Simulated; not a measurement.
# FeO3Sr, PBEsol: a self-consistent calculation at fixed positions

Program: an electronic-structure code (development build), plane waves with its own PAW datasets. The cell is a known structure type with other elements put in, at an estimated volume. It was generated, and needn't be a real material.

## Input

Lengths are in Å, energies in eV and positions fractional. Keys for the starting density, mixing and convergence are left out.

```yaml
crystal:
  lattice:
    - [3.9095701, 0.0, 0.0]
    - [0.0, 3.9095701, 0.0]
    - [0.0, 0.0, 3.9095701]
  atoms:
    - { symbol: Fe, position: [0.0, 0.0, 0.0], spin: 4.0 }
    - { symbol: O, position: [0.5, 0.0, 0.0] }
    - { symbol: O, position: [0.0, 0.5, 0.0] }
    - { symbol: O, position: [0.0, 0.0, 0.5] }
    - { symbol: Sr, position: [0.5, 0.5, 0.5] }
kpoints:
  mp_grid: { grid: [5, 5, 5], shift: [0.5, 0.5, 0.5] }
magnetization:
  spin_polarized: true
scf:
  occupations: { method: fermi_dirac, width: 0.0196 }
hamiltonian:
  pseudopotentials: { kind: paw }
  xc: pbesol
basis:
  ecutwfc: 420
```

## Result

- Free energy: -9626.1727 eV per cell, -1925.2345 eV per atom (its zero depends on the PAW datasets)
- Energy extrapolated to zero smearing: -9626.1704 eV per cell
- Valence electrons: 44
- k-points at the start of the run: 10
- Spin: collinear
- Total spin moment of the cell: about 3.7 μB

Electrons near each atom are the smooth valence density's integral over a sphere (radii in Å: Fe 1.40, O 0.95, Sr 1.40). The spheres may overlap, only waves up to 11 Å⁻¹ are summed, and the values aren't ionic charges. The spin moments are the program's own, from other spheres that don't overlap.

| Atom | Electrons | Spin moment, μB |
|---|---|---|
| Fe 1 | 16.37 | 2.85 |
| O 2 | 5.61 | 0.17 |
| O 3 | 5.61 | 0.17 |
| O 4 | 5.61 | 0.17 |
| Sr 5 | 8.04 | 0.01 |

Long-wave Fourier components of the smooth valence density, as its integral over the cell times exp(-iG·r), in electrons:

| h k l | d, Å | Re | Im |
|---|---|---|---|
| 0 0 1 | 3.910 | 11.7 | 0.00 |
| 0 1 0 | 3.910 | 11.7 | 0.00 |
| 1 0 0 | 3.910 | 11.7 | 0.00 |
| 0 1 1 | 2.764 | 10.6 | 0.00 |
| 0 1 -1 | 2.764 | 10.6 | 0.00 |
| 1 0 1 | 2.764 | 10.6 | 0.00 |
| 1 0 -1 | 2.764 | 10.6 | 0.00 |
| 1 1 0 | 2.764 | 10.6 | 0.00 |
| 1 -1 0 | 2.764 | 10.6 | 0.00 |
| 1 1 1 | 2.257 | -4.21 | 0.00 |
| 1 1 -1 | 2.257 | -4.21 | 0.00 |
| 1 -1 1 | 2.257 | -4.21 | 0.00 |
| 1 -1 -1 | 2.257 | -4.21 | 0.00 |
| 0 0 2 | 1.955 | 18.9 | 0.00 |

This state isn't known to be the ground state.
